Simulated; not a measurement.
# CrF3, PBEsol +U: a self-consistent calculation at fixed positions

Program: an electronic-structure code (development build), plane waves with its own PAW datasets. The cell is a known structure type with other elements put in, at an estimated volume. It was generated, and needn't be a real material.

## Input

Lengths are in Å, energies in eV and positions fractional. Keys for the starting density, mixing and convergence are left out.

```yaml
crystal:
  lattice:
    - [3.90014074, 0.0, 0.0]
    - [0.0, 3.90014074, 0.0]
    - [0.0, 0.0, 3.90014074]
  atoms:
    - { symbol: Cr, position: [0.0, 0.0, 0.0], spin: 3.0 }
    - { symbol: F, position: [0.5, 0.0, 0.0] }
    - { symbol: F, position: [0.0, 0.5, 0.0] }
    - { symbol: F, position: [0.0, 0.0, 0.5] }
kpoints:
  mp_grid: { grid: [5, 5, 5], shift: [0.0, 0.0, 0.0] }
magnetization:
  spin_polarized: true
scf:
  occupations: { method: gaussian, width: 0.0195 }
hamiltonian:
  pseudopotentials: { kind: paw }
  xc: pbesol
  hubbard:
    projectors: all-electron-ortho-atomic
    sites: [{ species: Cr, l: d, u_eff: 6.19 }]
basis:
  ecutwfc: 420
```

## Result

- Free energy: -5749.2200 eV per cell, -1437.3050 eV per atom (its zero depends on the PAW datasets)
- Energy extrapolated to zero smearing: -5749.2200 eV per cell
- Valence electrons: 35
- k-points at the start of the run: 10
- Spin: collinear
- Total spin moment of the cell: about 3.0 μB

Electrons near each atom are the smooth valence density's integral over a sphere (radii in Å: Cr 1.40, F 0.96). The spheres may overlap, only waves up to 11 Å⁻¹ are summed, and the values aren't ionic charges. The spin moments are the program's own, from other spheres that don't overlap.

| Atom | Electrons | Spin moment, μB |
|---|---|---|
| Cr 1 | 13.71 | 2.46 |
| F 2 | 6.74 | 0.00 |
| F 3 | 6.74 | 0.00 |
| F 4 | 6.74 | 0.00 |

Eigenvalues of the Hubbard occupation matrices (spin up; spin down):

- Cr 1 3d: 0.22 0.22 0.98 0.98 0.98; 0.07 0.07 0.07 0.17 0.17

Long-wave Fourier components of the smooth valence density, as the integral over the cell of the density times exp(-iG·r), in electrons:

| h k l | d, Å | Re | Im |
|---|---|---|---|
| 0 0 1 | 3.900 | 16.5 | 0.00 |
| 0 1 0 | 3.900 | 16.5 | 0.00 |
| 1 0 0 | 3.900 | 16.5 | 0.00 |
| 0 1 1 | 2.758 | 3.37 | 0.00 |
| 0 1 -1 | 2.758 | 3.37 | 0.00 |
| 1 0 1 | 2.758 | 3.37 | 0.00 |
| 1 0 -1 | 2.758 | 3.37 | 0.00 |
| 1 1 0 | 2.758 | 3.37 | 0.00 |
| 1 -1 0 | 2.758 | 3.37 | 0.00 |
| 1 1 1 | 2.252 | -6.04 | 0.00 |
| 1 1 -1 | 2.252 | -6.04 | 0.00 |
| 1 -1 1 | 2.252 | -6.04 | 0.00 |
| 1 -1 -1 | 2.252 | -6.04 | 0.00 |
| 0 0 2 | 1.950 | 18.0 | 0.00 |

This state isn't known to be the ground state.
